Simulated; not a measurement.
# Cd2In3S8, r2SCAN: a self-consistent calculation at fixed positions

Program: an electronic-structure code (development build), plane waves with its own PAW datasets. The cell is a crystal's, with a point defect. It was generated, and needn't be a real material.

## Input

Lengths are in Å, energies in eV and positions fractional. Keys for the starting density, mixing and convergence are left out.

```yaml
crystal:
  lattice:
    - [-0.001364, 5.226571, 5.225023]
    - [5.281018, 0.005718, 5.217941]
    - [5.357659, 5.296131, -0.070923]
  atoms:
    - { symbol: Cd, position: [0.991378, 0.014396, 0.008979] }
    - { symbol: Cd, position: [0.235024, 0.255102, 0.245217] }
    - { symbol: In, position: [0.133992, 0.630584, 0.632538] }
    - { symbol: In, position: [0.617481, 0.628528, 0.148952] }
    - { symbol: In, position: [0.629668, 0.120776, 0.627783] }
    - { symbol: S, position: [0.385666, 0.374248, 0.393251] }
    - { symbol: S, position: [0.403428, 0.873798, 0.857581] }
    - { symbol: S, position: [0.391266, 0.388441, 0.834123] }
    - { symbol: S, position: [0.860623, 0.400778, 0.865871] }
    - { symbol: S, position: [0.854999, 0.379709, 0.37889] }
    - { symbol: S, position: [0.849274, 0.876526, 0.852734] }
    - { symbol: S, position: [0.361333, 0.853725, 0.393133] }
    - { symbol: S, position: [0.85728, 0.84987, 0.400802] }
kpoints:
  mp_grid: { grid: [3, 3, 3], shift: [0.0, 0.0, 0.0] }
magnetization:
  spin_polarized: false
scf:
  occupations: { method: tetrahedron }
  lower_state_search: "off"
hamiltonian:
  pseudopotentials: { kind: paw }
  xc: r2scan
basis:
  ecutwfc: 500
```

## Result

- Free energy: -40622.4050 eV per cell, -3124.8004 eV per atom (its zero depends on the PAW datasets)
- Valence electrons: 127
- k-points at the start of the run: 14
- Spin: not polarised

Electrons near each atom are the smooth valence density's integral over a sphere (radii in Å: Cd 1.40, In 1.40, S 1.32). The spheres may overlap, only waves up to 11 Å⁻¹ are summed, and the values aren't ionic charges.

| Atom | Electrons |
|---|---|
| Cd 1 | 18.85 |
| Cd 2 | 18.88 |
| In 3 | 11.58 |
| In 4 | 11.48 |
| In 5 | 11.64 |
| S 6 | 5.41 |
| S 7 | 5.25 |
| S 8 | 5.33 |
| S 9 | 5.25 |
| S 10 | 5.41 |
| S 11 | 5.50 |
| S 12 | 5.41 |
| S 13 | 5.22 |

Long-wave Fourier components of the smooth valence density, as its integral over the cell times exp(-iG·r), in electrons:

| h k l | d, Å | Re | Im |
|---|---|---|---|
| 0 0 1 | 6.178 | 6.26 | -8.28 |
| 1 0 0 | 6.071 | 8.43 | -6.96 |
| 1 1 1 | 6.069 | -11.5 | -7.36 |
| 0 1 0 | 6.061 | 8.03 | -9.04 |
| 0 1 1 | 5.319 | 0.67 | 7.77 |
| 1 0 1 | 5.258 | 1.36 | 7.83 |
| 1 1 0 | 5.256 | 0.84 | 8.50 |
| 1 0 -1 | 3.766 | 22.2 | 2.77 |
| 1 1 2 | 3.766 | 39.7 | -0.97 |
| 0 1 -1 | 3.740 | 22.1 | -3.41 |
| 1 -1 0 | 3.713 | 21.4 | 4.92 |
| 1 2 1 | 3.712 | 38.6 | -4.53 |
| 2 1 1 | 3.695 | 39.1 | 3.83 |
| 0 1 2 | 3.230 | 20.7 | 13.8 |

This state isn't known to be the ground state.
